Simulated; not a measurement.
# Ge2, PBE: a self-consistent calculation at fixed positions

Program: an electronic-structure code (development build), plane waves with its own PAW datasets. The system is an isolated atom, molecule or cluster in a periodic box.

## Input

Lengths are in Å, energies in eV and positions fractional. Keys for the starting density, mixing and convergence are left out.

```yaml
crystal:
  lattice:
    - [11.934816, 0.0, 0.0]
    - [0.0, 12.645787, 0.0]
    - [0.0, 0.0, 12.500494]
  atoms:
    - { symbol: Ge, position: [0.360265, 0.895976, 0.988787] }
    - { symbol: Ge, position: [0.196665, 0.815127, 0.112685] }
kpoints:
  mp_grid: { grid: [1, 1, 1], shift: [0.0, 0.0, 0.0] }
magnetization:
  spin_polarized: false
scf:
  occupations: { method: fermi_dirac }
  lower_state_search: "off"
hamiltonian:
  pseudopotentials: { kind: paw }
  xc: pbe
basis:
  ecutwfc: 420
```

## Result

- Free energy: -8585.1372 eV per cell, -4292.5686 eV per atom (its zero depends on the PAW datasets)
- Energy extrapolated to zero smearing: -8584.9812 eV per cell
- Valence electrons: 28
- k-points at the start of the run: 1
- Spin: not polarised

Electrons near each atom are the smooth valence density's integral over a sphere (radii in Å: Ge 1.40). The spheres may overlap, only waves up to 11 Å⁻¹ are summed, and the values aren't ionic charges.

| Atom | Electrons |
|---|---|
| Ge 1 | 12.42 |
| Ge 2 | 12.42 |

Long-wave Fourier components of the smooth valence density, as its integral over the cell times exp(-iG·r), in electrons:

| h k l | d, Å | Re | Im |
|---|---|---|---|
| 0 1 0 | 12.646 | 16.2 | 20.7 |
| 0 0 1 | 12.501 | 23.9 | -7.88 |
| 1 0 0 | 11.935 | -4.20 | -23.2 |
| 0 1 1 | 8.890 | 21.8 | 14.6 |
| 0 1 -1 | 8.890 | 7.14 | 19.9 |
| 1 1 0 | 8.680 | 12.6 | -14.1 |
| 1 -1 0 | 8.680 | -22.6 | -11.9 |
| 1 0 1 | 8.632 | -12.5 | -23.0 |
| 1 0 -1 | 8.632 | 2.27 | -16.1 |
| 1 1 1 | 7.130 | 9.52 | -21.9 |
| 1 1 -1 | 7.130 | 8.92 | -5.14 |
| 1 -1 1 | 7.130 | -25.2 | -4.21 |
| 1 -1 -1 | 7.130 | -14.2 | -14.7 |
| 0 2 0 | 6.323 | -5.32 | 21.3 |

This state isn't known to be the ground state.
